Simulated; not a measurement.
# As4Pa2, LDA: a self-consistent calculation at fixed positions

Program: an electronic-structure code (development build), plane waves with its own PAW datasets. The cell is strained, with displaced atoms. It was generated, and needn't be a real material.

## Input

Lengths are in Å, energies in eV and positions fractional. Keys for the starting density, mixing and convergence are left out.

```yaml
crystal:
  lattice:
    - [4.013626, -0.032473, 0.034916]
    - [-0.032473, 3.941607, -0.120369]
    - [0.071513, -0.246532, 8.317312]
  atoms:
    - { symbol: As, position: [0.997383, 0.499109, 0.293055] }
    - { symbol: As, position: [0.614265, 0.016469, 0.658897] }
    - { symbol: As, position: [0.964982, 0.993275, 0.986732] }
    - { symbol: As, position: [0.451694, 0.544143, 0.999586] }
    - { symbol: Pa, position: [3.4e-05, 0.575495, 0.765078] }
    - { symbol: Pa, position: [0.503958, 0.966368, 0.262198] }
kpoints:
  mp_grid: { grid: [5, 5, 2], shift: [0.0, 0.5, 0.5] }
magnetization:
  spin_polarized: false
scf:
  occupations: { method: gaussian, width: 0.0103 }
  lower_state_search: "off"
hamiltonian:
  pseudopotentials: { kind: paw }
  xc: lda
basis:
  ecutwfc: 420
```

## Result

- Free energy: -45654.6169 eV per cell, -7609.1028 eV per atom (its zero depends on the PAW datasets)
- Energy extrapolated to zero smearing: -45654.6166 eV per cell
- Valence electrons: 86
- k-points at the start of the run: 25
- Spin: not polarised

Electrons near each atom are the smooth valence density's integral over a sphere (radii in Å: As 1.40, Pa 1.40). The spheres may overlap, only waves up to 11 Å⁻¹ are summed, and the values aren't ionic charges.

| Atom | Electrons |
|---|---|
| As 1 | 14.34 |
| As 2 | 14.31 |
| As 3 | 14.53 |
| As 4 | 14.40 |
| Pa 5 | 10.05 |
| Pa 6 | 9.82 |

Long-wave Fourier components of the smooth valence density, as its integral over the cell times exp(-iG·r), in electrons:

| h k l | d, Å | Re | Im |
|---|---|---|---|
| 0 0 1 | 8.305 | 17.0 | -0.53 |
| 0 0 2 | 4.152 | -6.14 | -0.12 |
| 1 0 0 | 4.013 | 3.22 | 7.31 |
| 0 1 0 | 3.936 | 0.96 | 7.21 |
| 0 1 -1 | 3.642 | -3.01 | -5.11 |
| 1 0 1 | 3.637 | -3.28 | -9.63 |
| 1 0 -1 | 3.590 | 8.97 | -0.31 |
| 0 1 1 | 3.477 | -4.18 | 14.1 |
| 0 1 -2 | 2.946 | 5.79 | 13.4 |
| 1 0 2 | 2.910 | 0.30 | 9.98 |
| 1 0 -2 | 2.862 | -10.7 | -17.5 |
| 1 -1 0 | 2.832 | -7.59 | 11.6 |
| 1 1 0 | 2.788 | -4.73 | 10.7 |
| 0 1 2 | 2.775 | 2.61 | -11.5 |

This state isn't known to be the ground state.
